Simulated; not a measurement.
# Ni4Ti3Sb4, a composed functional: a self-consistent calculation at fixed positions

Program: an electronic-structure code (development build), plane waves with its own PAW datasets. The cell is a crystal's, with a point defect. It was generated, and needn't be a real material.

## Input

Lengths are in Å, energies in eV and positions fractional. Keys for the starting density, mixing and convergence are left out.

```yaml
crystal:
  lattice:
    - [-2.977093, 5.95967, 2.928643]
    - [2.982409, -2.971999, 5.846928]
    - [2.932381, 2.950378, 0.014204]
  atoms:
    - { symbol: Ni, position: [0.999778, 0.00606, 0.000738] }
    - { symbol: Ni, position: [0.996484, 0.505802, 0.518907] }
    - { symbol: Ni, position: [0.498678, 0.75834, 0.733416] }
    - { symbol: Ni, position: [0.506067, 0.249135, 0.232191] }
    - { symbol: Ti, position: [0.122817, 0.693364, 0.935381] }
    - { symbol: Ti, position: [0.624926, 0.934805, 0.206875] }
    - { symbol: Ti, position: [0.635465, 0.443887, 0.657461] }
    - { symbol: Sb, position: [0.35736, 0.55943, 0.334103] }
    - { symbol: Sb, position: [0.374747, 0.068382, 0.813246] }
    - { symbol: Sb, position: [0.876364, 0.300109, 0.069114] }
    - { symbol: Sb, position: [0.868193, 0.799879, 0.559467] }
kpoints:
  mp_grid: { grid: [3, 3, 5], shift: [0.0, 0.0, 0.5] }
magnetization:
  spin_polarized: false
scf:
  occupations: { method: fermi_dirac }
  lower_state_search: "off"
hamiltonian:
  pseudopotentials: { kind: paw }
  xc: { exchange: rpw86, correlation: pbe }
basis:
  ecutwfc: 420
```

## Result

- Free energy: -57174.3727 eV per cell, -5197.6702 eV per atom (its zero depends on the PAW datasets)
- Energy extrapolated to zero smearing: -57174.3342 eV per cell
- Valence electrons: 168
- k-points at the start of the run: 23
- Spin: not polarised

Electrons near each atom are the smooth valence density's integral over a sphere (radii in Å: Ni 1.38, Ti 1.40, Sb 1.40). The spheres may overlap, only waves up to 11 Å⁻¹ are summed, and the values aren't ionic charges.

| Atom | Electrons |
|---|---|
| Ni 1 | 17.88 |
| Ni 2 | 18.12 |
| Ni 3 | 18.14 |
| Ni 4 | 18.00 |
| Ti 5 | 11.02 |
| Ti 6 | 11.03 |
| Ti 7 | 11.00 |
| Sb 8 | 13.38 |
| Sb 9 | 13.40 |
| Sb 10 | 13.39 |
| Sb 11 | 13.45 |

Long-wave Fourier components of the smooth valence density, as its integral over the cell times exp(-iG·r), in electrons:

| h k l | d, Å | Re | Im |
|---|---|---|---|
| 0 1 0 | 7.075 | -3.25 | 9.84 |
| 1 0 0 | 6.830 | -6.09 | 8.32 |
| 1 -1 0 | 5.458 | -11.2 | -3.92 |
| 1 1 0 | 4.505 | 1.74 | 8.53 |
| 1 0 1 | 3.989 | 11.6 | -3.48 |
| 0 0 1 | 3.969 | 4.25 | 4.09 |
| 1 -1 1 | 3.554 | 7.11 | 2.56 |
| 0 1 1 | 3.552 | 8.08 | -12.8 |
| 0 2 0 | 3.537 | 3.32 | 2.50 |
| 1 -2 0 | 3.417 | 55.8 | -11.6 |
| 2 0 0 | 3.415 | 54.1 | 14.8 |
| 1 1 1 | 3.400 | 59.0 | -15.6 |
| 0 1 -1 | 3.378 | 61.3 | -18.2 |
| 2 -1 0 | 3.333 | -3.62 | 3.35 |

This state isn't known to be the ground state.
